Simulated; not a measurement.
# Er2S4Tl2, PBE +U: a self-consistent calculation at fixed positions

Program: an electronic-structure code (development build), plane waves with its own PAW datasets. The cell matches entry 1537499 of the Crystallography Open Database, at 0.969 times its volume per atom.

## Input

Lengths are in Å, energies in eV and positions fractional. Keys for the starting density, mixing and convergence are left out.

```yaml
crystal:
  lattice:
    - [1.95932639, 1.13121412, 7.41179529]
    - [-1.95932639, 1.13121412, 7.41179529]
    - [0.0, -4.52487628, 14.82359058]
  atoms:
    - { symbol: Er, position: [0.0, 0.0, 0.0], spin: 3.0 }
    - { symbol: Er, position: [0.0, 0.0, 0.5], spin: -3.0 }
    - { symbol: S, position: [0.264, 0.264, 0.132], spin: 0.0 }
    - { symbol: S, position: [0.264, 0.264, 0.632], spin: 0.0 }
    - { symbol: S, position: [0.736, 0.736, 0.368], spin: 0.0 }
    - { symbol: S, position: [0.736, 0.736, 0.868], spin: 0.0 }
    - { symbol: Tl, position: [0.5, 0.5, 0.25], spin: 0.0 }
    - { symbol: Tl, position: [0.5, 0.5, 0.75], spin: 0.0 }
kpoints:
  mp_grid: { grid: [5, 5, 3], shift: [0.5, 0.5, 0.5] }
magnetization:
  spin_polarized: true
scf:
  occupations: { method: fermi_dirac }
hamiltonian:
  pseudopotentials: { kind: paw }
  xc: pbe
  hubbard:
    projectors: all-electron-ortho-atomic
    sites: [{ species: Er, l: f, u: 5.66, j: 0.92 }]
basis:
  ecutwfc: 420
```

## Result

- Free energy: -50683.7814 eV per cell, -6335.4727 eV per atom (its zero depends on the PAW datasets)
- Energy extrapolated to zero smearing: -50683.7809 eV per cell
- Valence electrons: 94
- k-points at the start of the run: 24
- Spin: collinear
- Total spin moment of the cell: about 0.0 μB

Electrons near each atom are the smooth valence density's integral over a sphere (radii in Å: Er 1.40, S 1.32, Tl 1.40). The spheres may overlap, only waves up to 11 Å⁻¹ are summed, and the values aren't ionic charges. The spin moments are the program's own, from other spheres that don't overlap.

| Atom | Electrons | Spin moment, μB |
|---|---|---|
| Er 1 | 19.80 | 2.99 |
| Er 2 | 19.80 | -2.99 |
| S 3 | 5.38 | 0.00 |
| S 4 | 5.38 | 0.00 |
| S 5 | 5.38 | 0.00 |
| S 6 | 5.38 | 0.00 |
| Tl 7 | 11.19 | 0.00 |
| Tl 8 | 11.19 | 0.00 |

Long-wave Fourier components of the smooth valence density, as its integral over the cell times exp(-iG·r), in electrons:

| h k l | d, Å | Re | Im |
|---|---|---|---|
| 1 1 2 | 7.412 | 22.7 | 0.00 |
| 2 2 4 | 3.706 | 36.6 | 0.00 |
| 0 1 0 | 3.355 | 14.0 | 0.00 |
| 1 0 0 | 3.355 | 14.0 | 0.00 |
| 0 0 2 | 3.355 | 14.0 | 0.00 |
| 0 1 2 | 3.246 | 33.1 | 0.00 |
| 1 0 2 | 3.246 | 33.1 | 0.00 |
| 1 1 0 | 3.246 | 33.1 | 0.00 |
| 1 1 4 | 2.897 | 50.8 | 0.00 |
| 1 2 2 | 2.897 | 50.8 | 0.00 |
| 2 1 2 | 2.897 | 50.8 | 0.00 |
| 1 2 4 | 2.698 | 10.6 | 0.00 |
| 2 1 4 | 2.698 | 10.6 | 0.00 |
| 2 2 2 | 2.698 | 10.6 | 0.00 |

This state isn't known to be the ground state. An open f shell has many self-consistent states, and a run often ends in a higher one.
